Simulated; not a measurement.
# Fe2Ir4, a composed functional: a self-consistent calculation at fixed positions

Program: an electronic-structure code (development build), plane waves with its own PAW datasets. The cell is a known structure type with other elements put in, at an estimated volume. It was generated, and needn't be a real material.

## Input

Lengths are in Å, energies in eV and positions fractional. Keys for the starting density, mixing and convergence are left out.

```yaml
crystal:
  lattice:
    - [0.0, 3.563969, 3.563969]
    - [3.563969, 0.0, 3.563969]
    - [3.563969, 3.563969, 0.0]
  atoms:
    - { symbol: Fe, position: [0.0, 0.0, 0.0], spin: 4.0 }
    - { symbol: Fe, position: [0.25, 0.25, 0.25], spin: 4.0 }
    - { symbol: Ir, position: [0.625, 0.625, 0.625], spin: 1.0 }
    - { symbol: Ir, position: [0.125, 0.625, 0.625], spin: 1.0 }
    - { symbol: Ir, position: [0.625, 0.625, 0.125], spin: 1.0 }
    - { symbol: Ir, position: [0.625, 0.125, 0.625], spin: 1.0 }
kpoints:
  mp_grid: { grid: [3, 3, 3], shift: [0, 0, 0] }
magnetization:
  spin_polarized: true
scf:
  occupations: { method: fermi_dirac }
hamiltonian:
  pseudopotentials: { kind: paw }
  xc:
    exchange: pbe
    correlation: pbe
    exx: [{ coeff: 0.344, omega: 0.539 }, { coeff: 0.087 }]
basis:
  ecutwfc: 420
```

## Result

The hybrid ran on the mesh above. Its free energy and density were then corrected to a 5×5×5 mesh, by adding the change that a PBE run showed between the two meshes.

- Free energy: -56703.5898 eV per cell, -9450.5983 eV per atom (its zero depends on the PAW datasets)
- Valence electrons: 100
- Spin: collinear
- Total spin moment of the cell: about 9.9 μB

Electrons near each atom are the smooth valence density's integral over a sphere (radii in Å: Fe 1.40, Ir 1.40). The spheres may overlap, only waves up to 11 Å⁻¹ are summed, and the values aren't ionic charges. The spin moments are the program's own, from other spheres that don't overlap.

| Atom | Electrons | Spin moment, μB |
|---|---|---|
| Fe 1 | 15.07 | 3.60 |
| Fe 2 | 15.07 | 3.60 |
| Ir 3 | 16.46 | 0.87 |
| Ir 4 | 16.46 | 0.87 |
| Ir 5 | 16.46 | 0.87 |
| Ir 6 | 16.46 | 0.87 |

Long-wave Fourier components of the smooth valence density, as its integral over the cell times exp(-iG·r), in electrons:

| h k l | d, Å | Re | Im |
|---|---|---|---|
| 0 0 1 | 4.115 | -4.79 | 4.80 |
| 0 1 0 | 4.115 | -4.80 | 4.79 |
| 1 0 0 | 4.115 | -4.80 | 4.79 |
| 1 1 1 | 4.115 | -4.79 | -4.80 |
| 1 2 1 | 2.520 | 20.2 | 0.01 |
| 2 1 1 | 2.520 | 20.2 | 0.01 |
| 0 1 -1 | 2.520 | 20.2 | 0.01 |
| 1 0 -1 | 2.520 | 20.2 | 0.01 |
| 1 1 2 | 2.520 | 20.2 | 0.00 |
| 1 -1 0 | 2.520 | 20.2 | 0.00 |
| 0 1 2 | 2.149 | 18.1 | 18.0 |
| 0 2 1 | 2.149 | 18.0 | 18.1 |
| 1 0 2 | 2.149 | 18.1 | 18.0 |
| 1 1 -1 | 2.149 | 18.0 | -18.0 |

This state isn't known to be the ground state.
